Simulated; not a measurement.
# ScO2Cr, a composed functional: a self-consistent calculation at fixed positions

Program: an electronic-structure code (development build), plane waves with its own PAW datasets. The cell is a known structure type with other elements put in, at an estimated volume. It was generated, and needn't be a real material.

## Input

Lengths are in Å, energies in eV and positions fractional. Keys for the starting density, mixing and convergence are left out.

```yaml
crystal:
  lattice:
    - [1.58704586, 2.74883864, 0.0]
    - [-1.58704586, 2.74883864, 0.0]
    - [-1.58704586, 0.91627624, 5.62297363]
  atoms:
    - { symbol: Sc, position: [0.5, 0.0, 0.5] }
    - { symbol: O, position: [0.1052, 0.7896, 0.3156] }
    - { symbol: O, position: [0.8948, 0.2104, 0.6844] }
    - { symbol: Cr, position: [0.0, 0.0, 0.0], spin: 3.0 }
kpoints:
  mp_grid: { grid: [4, 4, 2], shift: [0, 0, 0] }
magnetization:
  spin_polarized: true
scf:
  occupations: { method: fermi_dirac }
hamiltonian:
  pseudopotentials: { kind: paw }
  xc:
    exchange: pbe
    correlation: pbe
    exx: { coeff: 0.236, omega: 0.221 }
basis:
  ecutwfc: 420
```

## Result

The hybrid ran on the mesh above. Its free energy and density were then corrected to a 7×7×3 mesh, by adding the change that a PBE run showed between the two meshes.

- Free energy: -6652.0269 eV per cell, -1663.0067 eV per atom (its zero depends on the PAW datasets)
- Valence electrons: 37
- k-points at the start of the run: 14
- Spin: collinear
- Total spin moment of the cell: about 3.6 μB

Electrons near each atom are the smooth valence density's integral over a sphere (radii in Å: Sc 1.40, O 0.95, Cr 1.40). The spheres may overlap, only waves up to 11 Å⁻¹ are summed, and the values aren't ionic charges. The spin moments are the program's own, from other spheres that don't overlap.

| Atom | Electrons | Spin moment, μB |
|---|---|---|
| Sc 1 | 10.07 | 0.02 |
| O 2 | 5.90 | 0.04 |
| O 3 | 5.90 | 0.04 |
| Cr 4 | 14.12 | 2.62 |

Long-wave Fourier components of the smooth valence density, as its integral over the cell times exp(-iG·r), in electrons:

| h k l | d, Å | Re | Im |
|---|---|---|---|
| 0 0 1 | 5.623 | -1.21 | 0.00 |
| 0 0 2 | 2.812 | 9.11 | 0.00 |
| 0 1 1 | 2.713 | 9.73 | 0.00 |
| 1 0 0 | 2.713 | 9.73 | 0.00 |
| 1 1 0 | 2.713 | 9.73 | 0.00 |
| 0 1 0 | 2.614 | 16.1 | 0.00 |
| 1 1 1 | 2.614 | 16.1 | 0.00 |
| 1 0 -1 | 2.614 | 16.1 | 0.00 |
| 0 1 2 | 2.303 | 6.10 | 0.00 |
| 1 0 1 | 2.303 | 6.10 | 0.00 |
| 1 1 -1 | 2.303 | 6.10 | 0.00 |
| 0 1 -1 | 2.131 | -3.89 | 0.00 |
| 1 1 2 | 2.131 | -3.89 | 0.00 |
| 1 0 -2 | 2.131 | -3.89 | 0.00 |

This state isn't known to be the ground state.
